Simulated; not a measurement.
# I4Be2Zn, BLYP: a self-consistent calculation at fixed positions

Program: an electronic-structure code (development build), plane waves with its own PAW datasets. The cell is a crystal's, with a point defect. It was generated, and needn't be a real material.

## Input

Lengths are in Å, energies in eV and positions fractional. Keys for the starting density, mixing and convergence are left out.

```yaml
crystal:
  lattice:
    - [0.085489, -0.171193, 6.077941]
    - [6.017189, -0.022553, 0.085347]
    - [2.944671, 5.716654, -3.156796]
  atoms:
    - { symbol: I, position: [0.110782, 0.104863, 0.251893] }
    - { symbol: I, position: [0.878643, 0.879877, 0.766395] }
    - { symbol: I, position: [0.411865, 0.336927, 0.768535] }
    - { symbol: I, position: [0.642327, 0.667452, 0.252257] }
    - { symbol: Be, position: [0.249176, 0.034684, 0.979161] }
    - { symbol: Be, position: [0.709726, 0.979181, 0.984679] }
    - { symbol: Zn, position: [0.351002, 0.905065, 0.718923] }
kpoints:
  mp_grid: { grid: [4, 4, 3], shift: [0.0, 0.5, 0.0] }
magnetization:
  spin_polarized: false
scf:
  occupations: { method: fermi_dirac }
  lower_state_search: "off"
hamiltonian:
  pseudopotentials: { kind: paw }
  xc: blyp
total_charge: 1
basis:
  ecutwfc: 420
```

## Result

- Free energy: -33644.8351 eV per cell, -4806.4050 eV per atom (its zero depends on the PAW datasets)
- Energy extrapolated to zero smearing: -33644.8066 eV per cell
- Valence electrons: 83
- k-points at the start of the run: 24
- Spin: not polarised

Electrons near each atom are the smooth valence density's integral over a sphere (radii in Å: I 1.40, Be 1.31, Zn 1.40). The spheres may overlap, only waves up to 11 Å⁻¹ are summed, and the values aren't ionic charges.

| Atom | Electrons |
|---|---|
| I 1 | 15.09 |
| I 2 | 15.09 |
| I 3 | 15.17 |
| I 4 | 15.12 |
| Be 5 | 1.63 |
| Be 6 | 2.15 |
| Zn 7 | 11.15 |

Long-wave Fourier components of the smooth valence density, as its integral over the cell times exp(-iG·r), in electrons:

| h k l | d, Å | Re | Im |
|---|---|---|---|
| 0 0 1 | 5.636 | 3.37 | 10.3 |
| 1 0 -1 | 5.474 | -7.41 | 11.6 |
| 0 1 0 | 5.321 | 18.2 | 7.01 |
| 0 1 1 | 5.293 | 1.09 | 5.90 |
| 1 0 0 | 5.222 | -6.27 | -4.09 |
| 1 1 0 | 4.333 | -2.42 | -8.62 |
| 1 -1 -1 | 4.214 | -6.26 | 10.4 |
| 1 1 -1 | 3.512 | 35.2 | 2.69 |
| 1 -1 -2 | 3.432 | -35.2 | -2.01 |
| 1 1 1 | 3.363 | -34.6 | 6.18 |
| 1 -1 0 | 3.320 | 34.1 | -6.43 |
| 1 0 -2 | 3.278 | 7.28 | 1.92 |
| 0 1 -1 | 3.196 | -0.01 | -7.60 |
| 0 1 2 | 3.178 | -8.66 | -7.50 |

This state isn't known to be the ground state.
